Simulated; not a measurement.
# Rh9Ce3, PBE: a self-consistent calculation at fixed positions

Program: an electronic-structure code (development build), plane waves with its own PAW datasets. The cell is a known structure type with other elements put in, then strained and with its atoms displaced. It was generated, and needn't be a real material.

## Input

Lengths are in Å, energies in eV and positions fractional. Keys for the starting density, mixing and convergence are left out.

```yaml
crystal:
  lattice:
    - [2.700725, 4.47795, 0.056878]
    - [-2.648984, 4.448077, 0.088109]
    - [-2.71795, 1.611354, 9.138041]
  atoms:
    - { symbol: Rh, position: [0.592788, 0.812596, 0.265701] }
    - { symbol: Rh, position: [0.59643, 0.328724, 0.235629] }
    - { symbol: Rh, position: [0.061109, 0.363166, 0.243034] }
    - { symbol: Rh, position: [0.402421, 0.134316, 0.747036] }
    - { symbol: Rh, position: [0.943242, 0.653588, 0.74736] }
    - { symbol: Rh, position: [0.406779, 0.678167, 0.75842] }
    - { symbol: Ce, position: [0.153937, 0.694241, 0.426123] }
    - { symbol: Ce, position: [0.865125, 0.273569, 0.566284] }
    - { symbol: Rh, position: [0.510128, 0.971636, 0.510564] }
    - { symbol: Rh, position: [0.337195, 0.307557, 0.006814] }
    - { symbol: Rh, position: [0.664517, 0.699043, 0.991978] }
    - { symbol: Ce, position: [0.968901, 0.014034, 0.996338] }
kpoints:
  mp_grid: { grid: [4, 4, 2], shift: [0.0, 0.5, 0.0] }
magnetization:
  spin_polarized: false
scf:
  occupations: { method: fermi_dirac }
  lower_state_search: "off"
hamiltonian:
  pseudopotentials: { kind: paw }
  xc: pbe
basis:
  ecutwfc: 420
```

## Result

- Free energy: -77358.5581 eV per cell, -6446.5465 eV per atom (its zero depends on the PAW datasets)
- Energy extrapolated to zero smearing: -77358.2645 eV per cell
- Valence electrons: 189
- k-points at the start of the run: 16
- Spin: not polarised

Electrons near each atom are the smooth valence density's integral over a sphere (radii in Å: Rh 1.40, Ce 1.40). The spheres may overlap, only waves up to 11 Å⁻¹ are summed, and the values aren't ionic charges.

| Atom | Electrons |
|---|---|
| Rh 1 | 16.39 |
| Rh 2 | 16.35 |
| Rh 3 | 16.35 |
| Rh 4 | 16.50 |
| Rh 5 | 16.35 |
| Rh 6 | 16.49 |
| Ce 7 | 9.44 |
| Ce 8 | 9.45 |
| Rh 9 | 16.33 |
| Rh 10 | 16.25 |
| Rh 11 | 16.32 |
| Ce 12 | 9.33 |

Long-wave Fourier components of the smooth valence density, as its integral over the cell times exp(-iG·r), in electrons:

| h k l | d, Å | Re | Im |
|---|---|---|---|
| 0 0 1 | 9.094 | 8.31 | 1.09 |
| 1 0 0 | 4.552 | -30.9 | 1.43 |
| 0 0 2 | 4.547 | -23.4 | -1.28 |
| 0 1 1 | 4.521 | -31.9 | 2.74 |
| 1 1 0 | 4.381 | -38.1 | -3.62 |
| 1 0 -1 | 4.361 | -15.8 | 0.95 |
| 0 1 0 | 4.295 | -6.70 | 5.06 |
| 1 1 1 | 4.280 | -7.38 | 0.78 |
| 0 1 2 | 3.840 | 4.28 | -2.44 |
| 1 0 1 | 3.831 | 12.6 | -0.20 |
| 1 1 -1 | 3.681 | 3.89 | 4.88 |
| 1 0 -2 | 3.512 | -2.37 | 3.28 |
| 1 1 2 | 3.509 | 1.52 | 3.23 |
| 0 1 -1 | 3.457 | 3.47 | -10.2 |

This state isn't known to be the ground state.
